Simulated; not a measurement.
# C2V6P2, PBE: a self-consistent calculation at fixed positions

Program: an electronic-structure code (development build), plane waves with its own PAW datasets. The cell is a known structure type with other elements put in, then strained and with its atoms displaced. It was generated, and needn't be a real material.

## Input

Lengths are in Å, energies in eV and positions fractional. Keys for the starting density, mixing and convergence are left out.

```yaml
crystal:
  lattice:
    - [3.056966, -0.003269, 0.000336]
    - [1.533782, -5.099844, 0.009683]
    - [-0.000827, 0.014449, -7.591631]
  atoms:
    - { symbol: C, position: [0.491846, 0.989805, 0.00306] }
    - { symbol: C, position: [0.483338, 0.001108, 0.498766] }
    - { symbol: V, position: [0.125082, 0.755452, 0.953008] }
    - { symbol: V, position: [0.879498, 0.261282, 0.433267] }
    - { symbol: V, position: [0.873908, 0.260381, 0.047874] }
    - { symbol: V, position: [0.12802, 0.726444, 0.549916] }
    - { symbol: P, position: [0.743842, 0.478864, 0.751942] }
    - { symbol: P, position: [0.23958, 0.499897, 0.25064] }
    - { symbol: V, position: [0.452277, 0.099266, 0.750033] }
    - { symbol: V, position: [0.56869, 0.911048, 0.24571] }
kpoints:
  mp_grid: { grid: [6, 4, 3], shift: [0.0, 0.5, 0.5] }
magnetization:
  spin_polarized: false
scf:
  occupations: { method: fermi_dirac }
  lower_state_search: "off"
hamiltonian:
  pseudopotentials: { kind: paw }
  xc: pbe
basis:
  ecutwfc: 420
```

## Result

- Free energy: -19494.3413 eV per cell, -1949.4341 eV per atom (its zero depends on the PAW datasets)
- Energy extrapolated to zero smearing: -19494.2078 eV per cell
- Valence electrons: 96
- k-points at the start of the run: 36
- Spin: not polarised

Electrons near each atom are the smooth valence density's integral over a sphere (radii in Å: C 1.06, V 1.40, P 1.39). The spheres may overlap, only waves up to 11 Å⁻¹ are summed, and the values aren't ionic charges.

| Atom | Electrons |
|---|---|
| C 1 | 4.26 |
| C 2 | 4.09 |
| V 3 | 12.76 |
| V 4 | 12.68 |
| V 5 | 12.66 |
| V 6 | 12.51 |
| P 7 | 4.91 |
| P 8 | 4.99 |
| V 9 | 12.74 |
| V 10 | 12.84 |

Long-wave Fourier components of the smooth valence density, as the integral over the cell of the density times exp(-iG·r), in electrons:

| h k l | d, Å | Re | Im |
|---|---|---|---|
| 0 0 1 | 7.592 | 0.93 | -1.35 |
| 0 1 0 | 5.098 | 15.2 | -0.96 |
| 0 1 -1 | 4.240 | 3.53 | 0.37 |
| 0 1 1 | 4.225 | 0.51 | -0.21 |
| 0 0 2 | 3.796 | 11.5 | 0.94 |
| 0 1 -2 | 3.050 | -9.09 | 1.83 |
| 0 1 2 | 3.039 | -5.14 | 2.33 |
| 1 1 0 | 2.930 | 1.35 | 0.70 |
| 1 0 0 | 2.926 | 3.43 | 0.42 |
| 1 1 -1 | 2.735 | 9.41 | -1.27 |
| 1 1 1 | 2.732 | -7.07 | -0.59 |
| 1 0 1 | 2.731 | 9.80 | -0.44 |
| 1 0 -1 | 2.730 | -9.85 | 1.84 |
| 0 2 0 | 2.549 | -17.0 | 0.58 |

This state isn't known to be the ground state.
